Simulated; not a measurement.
# Cu2Hg4Ti2, r2SCAN: a self-consistent calculation at fixed positions

Program: an electronic-structure code (development build), plane waves with its own PAW datasets. The cell is strained, with displaced atoms. It was generated, and needn't be a real material.

## Input

Lengths are in Å, energies in eV and positions fractional. Keys for the starting density, mixing and convergence are left out.

```yaml
crystal:
  lattice:
    - [-3.123726, -0.047104, 3.103306]
    - [3.203607, 0.041975, 3.183187]
    - [0.089079, 6.156882, -0.00513]
  atoms:
    - { symbol: Cu, position: [0.002616, 0.016152, 0.49813] }
    - { symbol: Cu, position: [0.504739, 0.498482, 0.003635] }
    - { symbol: Hg, position: [0.99739, 0.502873, 0.761751] }
    - { symbol: Hg, position: [0.496468, 0.997027, 0.244776] }
    - { symbol: Hg, position: [0.976593, 0.990447, 0.981143] }
    - { symbol: Hg, position: [0.48284, 0.50523, 0.503562] }
    - { symbol: Ti, position: [0.003509, 0.506534, 0.252982] }
    - { symbol: Ti, position: [0.493622, 0.004969, 0.753464] }
kpoints:
  mp_grid: { grid: [4, 4, 3], shift: [0.5, 0.0, 0.5] }
magnetization:
  spin_polarized: false
scf:
  occupations: { method: fermi_dirac }
  lower_state_search: "off"
hamiltonian:
  pseudopotentials: { kind: paw }
  xc: r2scan
basis:
  ecutwfc: 500
```

## Result

- Free energy: -73580.1042 eV per cell, -9197.5130 eV per atom (its zero depends on the PAW datasets)
- Energy extrapolated to zero smearing: -73580.0360 eV per cell
- Valence electrons: 142
- k-points at the start of the run: 24
- Spin: not polarised

Electrons near each atom are the smooth valence density's integral over a sphere (radii in Å: Cu 1.40, Hg 1.40, Ti 1.40). The spheres may overlap, only waves up to 11 Å⁻¹ are summed, and the values aren't ionic charges.

| Atom | Electrons |
|---|---|
| Cu 1 | 18.71 |
| Cu 2 | 18.77 |
| Hg 3 | 18.97 |
| Hg 4 | 18.91 |
| Hg 5 | 19.13 |
| Hg 6 | 19.06 |
| Ti 7 | 10.90 |
| Ti 8 | 10.98 |

Long-wave Fourier components of the smooth valence density, as its integral over the cell times exp(-iG·r), in electrons:

| h k l | d, Å | Re | Im |
|---|---|---|---|
| 0 0 1 | 6.155 | 1.79 | 1.83 |
| 0 1 0 | 4.516 | -0.09 | 0.30 |
| 1 0 0 | 4.402 | -0.09 | 0.17 |
| 0 1 1 | 3.674 | -2.56 | -8.63 |
| 1 0 -1 | 3.618 | -2.33 | -9.13 |
| 0 1 -1 | 3.608 | -3.65 | 12.2 |
| 1 0 1 | 3.545 | -3.69 | 17.6 |
| 1 -1 0 | 3.162 | 14.5 | 2.47 |
| 1 1 0 | 3.143 | 14.3 | 1.50 |
| 0 0 2 | 3.078 | 14.5 | 3.76 |
| 1 -1 -1 | 2.846 | -1.85 | -3.68 |
| 1 1 -1 | 2.801 | -1.15 | 1.75 |
| 1 1 1 | 2.796 | -1.82 | 4.01 |
| 1 -1 1 | 2.780 | -0.68 | -1.24 |

This state isn't known to be the ground state.
